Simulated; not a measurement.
# Ba2FeHO6, a composed functional: a self-consistent calculation at fixed positions

Program: an electronic-structure code (development build), plane waves with its own PAW datasets. The cell is a known structure type with other elements put in, then strained and with its atoms displaced. It was generated, and needn't be a real material.

## Input

Lengths are in Å, energies in eV and positions fractional. Keys for the starting density, mixing and convergence are left out.

```yaml
crystal:
  lattice:
    - [0.001366, 3.960933, 3.973005]
    - [3.933824, 0.016822, 3.95755]
    - [3.947227, 3.958881, 0.003418]
  atoms:
    - { symbol: Ba, position: [0.248066, 0.245369, 0.249802] }
    - { symbol: Ba, position: [0.742024, 0.748203, 0.759096] }
    - { symbol: Fe, position: [0.504347, 0.501137, 0.502048] }
    - { symbol: H, position: [0.002747, 0.014195, 0.995824] }
    - { symbol: O, position: [0.754297, 0.242356, 0.241273] }
    - { symbol: O, position: [0.250541, 0.757137, 0.249216] }
    - { symbol: O, position: [0.240728, 0.754526, 0.764999] }
    - { symbol: O, position: [0.760404, 0.250864, 0.762106] }
    - { symbol: O, position: [0.245577, 0.249861, 0.7449] }
    - { symbol: O, position: [0.762414, 0.747209, 0.245291] }
kpoints:
  mp_grid: { grid: [4, 4, 4], shift: [0.0, 0.5, 0.0] }
magnetization:
  spin_polarized: false
scf:
  occupations: { method: fermi_dirac }
  lower_state_search: "off"
hamiltonian:
  pseudopotentials: { kind: paw }
  xc: { exchange: r2scan, correlation: pbe }
basis:
  ecutwfc: 500
```

## Result

- Free energy: -19835.3968 eV per cell, -1983.5397 eV per atom (its zero depends on the PAW datasets)
- Energy extrapolated to zero smearing: -19835.1981 eV per cell
- Valence electrons: 73
- k-points at the start of the run: 32
- Spin: not polarised

Electrons near each atom are the smooth valence density's integral over a sphere (radii in Å: Ba 1.40, Fe 1.40, H 0.66, O 0.95). The spheres may overlap, only waves up to 11 Å⁻¹ are summed, and the values aren't ionic charges.

| Atom | Electrons |
|---|---|
| Ba 1 | 7.41 |
| Ba 2 | 7.41 |
| Fe 3 | 15.96 |
| H 4 | 0.29 |
| O 5 | 5.50 |
| O 6 | 5.51 |
| O 7 | 5.50 |
| O 8 | 5.50 |
| O 9 | 5.51 |
| O 10 | 5.51 |

Long-wave Fourier components of the smooth valence density, as its integral over the cell times exp(-iG·r), in electrons:

| h k l | d, Å | Re | Im |
|---|---|---|---|
| 1 1 1 | 4.571 | -11.1 | 0.53 |
| 1 0 0 | 4.569 | -11.6 | 0.32 |
| 0 0 1 | 4.566 | -11.1 | 0.15 |
| 0 1 0 | 4.545 | -12.1 | 0.04 |
| 1 1 0 | 3.963 | 13.1 | -1.22 |
| 1 0 1 | 3.951 | 13.1 | 0.19 |
| 0 1 1 | 3.940 | 13.2 | -0.32 |
| 2 1 1 | 2.805 | 8.70 | 0.84 |
| 1 0 -1 | 2.799 | 8.64 | 0.36 |
| 1 1 2 | 2.795 | 8.70 | 0.91 |
| 0 1 -1 | 2.792 | 8.53 | 0.64 |
| 1 2 1 | 2.790 | 8.49 | -1.76 |
| 1 -1 0 | 2.785 | 8.51 | -0.38 |
| 2 1 0 | 2.392 | -9.35 | 0.59 |

This state isn't known to be the ground state.
